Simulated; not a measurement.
# OPa, PBE: a self-consistent calculation at fixed positions

Program: an electronic-structure code (development build), plane waves with its own PAW datasets. The cell is strained, with displaced atoms. It was generated, and needn't be a real material.

## Input

Lengths are in Å, energies in eV and positions fractional. Keys for the starting density, mixing and convergence are left out.

```yaml
crystal:
  lattice:
    - [-0.026689, 2.480348, 2.430308]
    - [2.384716, -0.066301, 2.46992]
    - [2.341688, 2.476931, -0.023273]
  atoms:
    - { symbol: O, position: [0.512904, 0.542478, 0.499243] }
    - { symbol: Pa, position: [0.995473, 0.000707, 0.912704] }
kpoints:
  mp_grid: { grid: [6, 6, 6], shift: [0.5, 0.5, 0.0] }
magnetization:
  spin_polarized: false
scf:
  occupations: { method: fermi_dirac }
  lower_state_search: "off"
hamiltonian:
  pseudopotentials: { kind: paw }
  xc: pbe
basis:
  ecutwfc: 420
```

## Result

- Free energy: -14217.0215 eV per cell, -7108.5107 eV per atom (its zero depends on the PAW datasets)
- Energy extrapolated to zero smearing: -14216.9663 eV per cell
- Valence electrons: 19
- k-points at the start of the run: 108
- Spin: not polarised

Electrons near each atom are the smooth valence density's integral over a sphere (radii in Å: O 0.95, Pa 1.40). The spheres may overlap, only waves up to 11 Å⁻¹ are summed, and the values aren't ionic charges.

| Atom | Electrons |
|---|---|
| O 1 | 5.82 |
| Pa 2 | 10.10 |

Long-wave Fourier components of the smooth valence density, as the integral over the cell of the density times exp(-iG·r), in electrons:

| h k l | d, Å | Re | Im |
|---|---|---|---|
| 0 1 0 | 2.883 | 0.29 | 1.11 |
| 1 0 0 | 2.824 | 0.01 | 0.47 |
| 0 0 1 | 2.816 | -0.63 | 2.19 |
| 1 1 1 | 2.783 | -0.48 | 3.66 |
| 1 0 1 | 2.510 | 6.57 | 1.48 |
| 1 1 0 | 2.461 | 6.64 | -1.22 |
| 0 1 1 | 2.376 | 5.90 | 0.49 |
| 0 1 -1 | 1.780 | 3.34 | -1.21 |
| 1 -1 0 | 1.751 | 3.34 | 0.52 |
| 2 1 1 | 1.736 | 3.00 | -0.56 |
| 1 2 1 | 1.715 | 2.67 | -1.00 |
| 1 0 -1 | 1.704 | 3.07 | -0.56 |
| 1 1 2 | 1.702 | 2.61 | -0.15 |
| 1 -1 1 | 1.527 | -1.61 | -0.23 |

This state isn't known to be the ground state.
